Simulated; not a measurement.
# Bi2Cu2Br2O2, PBEsol: a self-consistent calculation at fixed positions

Program: an electronic-structure code (development build), plane waves with its own PAW datasets. The cell is a known structure type with other elements put in, at an estimated volume. It was generated, and needn't be a real material.

## Input

Lengths are in Å, energies in eV and positions fractional. Keys for the starting density, mixing and convergence are left out.

```yaml
crystal:
  lattice:
    - [3.903918, 0.0, 0.0]
    - [0.0, 3.903918, 0.0]
    - [0.0, 0.0, 10.855658]
  atoms:
    - { symbol: Bi, position: [0.25, 0.25, 0.8912] }
    - { symbol: Bi, position: [0.75, 0.75, 0.1088] }
    - { symbol: Cu, position: [0.25, 0.25, 0.3447] }
    - { symbol: Cu, position: [0.75, 0.75, 0.6553] }
    - { symbol: Br, position: [0.25, 0.25, 0.596] }
    - { symbol: Br, position: [0.75, 0.75, 0.404] }
    - { symbol: O, position: [0.75, 0.25, 0.0] }
    - { symbol: O, position: [0.25, 0.75, 0.0] }
kpoints:
  mp_grid: { grid: [5, 5, 2], shift: [0.5, 0.5, 0.5] }
magnetization:
  spin_polarized: false
scf:
  occupations: { method: fermi_dirac }
  lower_state_search: "off"
hamiltonian:
  pseudopotentials: { kind: paw }
  xc: pbesol
basis:
  ecutwfc: 420
```

## Result

- Free energy: -44252.8891 eV per cell, -5531.6111 eV per atom (its zero depends on the PAW datasets)
- Energy extrapolated to zero smearing: -44252.8112 eV per cell
- Valence electrons: 94
- k-points at the start of the run: 6
- Spin: not polarised

Electrons near each atom are the smooth valence density's integral over a sphere (radii in Å: Bi 1.40, Cu 1.40, Br 1.40, O 0.95). The spheres may overlap, only waves up to 11 Å⁻¹ are summed, and the values aren't ionic charges.

| Atom | Electrons |
|---|---|
| Bi 1 | 12.74 |
| Bi 2 | 12.74 |
| Cu 3 | 18.05 |
| Cu 4 | 18.05 |
| Br 5 | 5.99 |
| Br 6 | 5.99 |
| O 7 | 5.65 |
| O 8 | 5.65 |

Long-wave Fourier components of the smooth valence density, as its integral over the cell times exp(-iG·r), in electrons:

| h k l | d, Å | Re | Im |
|---|---|---|---|
| 0 0 1 | 10.856 | 1.99 | 0.00 |
| 0 0 2 | 5.428 | 6.63 | 0.00 |
| 0 1 1 | 3.674 | -9.80 | 0.00 |
| 0 1 -1 | 3.674 | 9.80 | 0.00 |
| 1 0 1 | 3.674 | -9.80 | 0.00 |
| 1 0 -1 | 3.674 | 9.80 | 0.00 |
| 0 0 3 | 3.619 | 33.5 | 0.00 |
| 0 1 2 | 3.169 | 38.0 | 0.00 |
| 0 1 -2 | 3.169 | -38.0 | 0.00 |
| 1 0 2 | 3.169 | 38.0 | 0.00 |
| 1 0 -2 | 3.169 | -38.0 | 0.00 |
| 1 1 0 | 2.760 | -38.6 | 0.00 |
| 1 -1 0 | 2.760 | 38.6 | 0.00 |
| 0 0 4 | 2.714 | -28.1 | 0.00 |

This state isn't known to be the ground state.
